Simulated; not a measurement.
# Te4Se2La2, PBE: a self-consistent calculation at fixed positions

Program: an electronic-structure code (development build), plane waves with its own PAW datasets. The cell matches entry 1536486 of the Crystallography Open Database, at 1.004 times its volume per atom.

## Input

Lengths are in Å, energies in eV and positions fractional. Keys for the starting density, mixing and convergence are left out.

```yaml
crystal:
  lattice:
    - [4.315514, 0.0, 0.0]
    - [2.157757, -12.759761, 0.0]
    - [0.0, 0.0, -4.327533]
  atoms:
    - { symbol: Te, position: [0.92836, 0.14328, 0.75] }
    - { symbol: Te, position: [0.07164, 0.85672, 0.25] }
    - { symbol: Te, position: [0.57182, 0.85636, 0.75] }
    - { symbol: Te, position: [0.42818, 0.14364, 0.25] }
    - { symbol: Se, position: [0.29663, 0.40674, 0.75] }
    - { symbol: Se, position: [0.70337, 0.59326, 0.25] }
    - { symbol: La, position: [0.17668, 0.64664, 0.75] }
    - { symbol: La, position: [0.82332, 0.35336, 0.25] }
kpoints:
  mp_grid: { grid: [4, 2, 4], shift: [0.0, 0.0, 0.5] }
magnetization:
  spin_polarized: false
scf:
  occupations: { method: fermi_dirac }
  lower_state_search: "off"
hamiltonian:
  pseudopotentials: { kind: paw }
  xc: pbe
basis:
  ecutwfc: 420
```

## Result

- Free energy: -51368.0796 eV per cell, -6421.0099 eV per atom (its zero depends on the PAW datasets)
- Energy extrapolated to zero smearing: -51368.0498 eV per cell
- Valence electrons: 118
- k-points at the start of the run: 12
- Spin: not polarised

Electrons near each atom are the smooth valence density's integral over a sphere (radii in Å: Te 1.40, Se 1.40, La 1.40). The spheres may overlap, only waves up to 11 Å⁻¹ are summed, and the values aren't ionic charges.

| Atom | Electrons |
|---|---|
| Te 1 | 14.04 |
| Te 2 | 14.04 |
| Te 3 | 14.05 |
| Te 4 | 14.05 |
| Se 5 | 15.08 |
| Se 6 | 15.08 |
| La 7 | 8.15 |
| La 8 | 8.15 |

Long-wave Fourier components of the smooth valence density, as the integral over the cell of the density times exp(-iG·r), in electrons:

| h k l | d, Å | Re | Im |
|---|---|---|---|
| 0 1 0 | 12.760 | -0.14 | 0.00 |
| 0 2 0 | 6.380 | -5.98 | 0.00 |
| 1 0 0 | 4.255 | -1.98 | 0.00 |
| 1 1 0 | 4.255 | -1.98 | 0.00 |
| 0 3 0 | 4.253 | -26.4 | 0.00 |
| 0 1 1 | 4.098 | 4.63 | 0.00 |
| 0 1 -1 | 4.098 | -4.63 | 0.00 |
| 1 2 0 | 3.849 | 8.35 | 0.00 |
| 1 -1 0 | 3.849 | 8.35 | 0.00 |
| 0 2 1 | 3.581 | -12.4 | 0.00 |
| 0 2 -1 | 3.581 | 12.4 | 0.00 |
| 1 3 0 | 3.295 | -16.2 | 0.00 |
| 1 -2 0 | 3.295 | -16.2 | 0.00 |
| 0 4 0 | 3.190 | -58.0 | 0.00 |

This state isn't known to be the ground state.
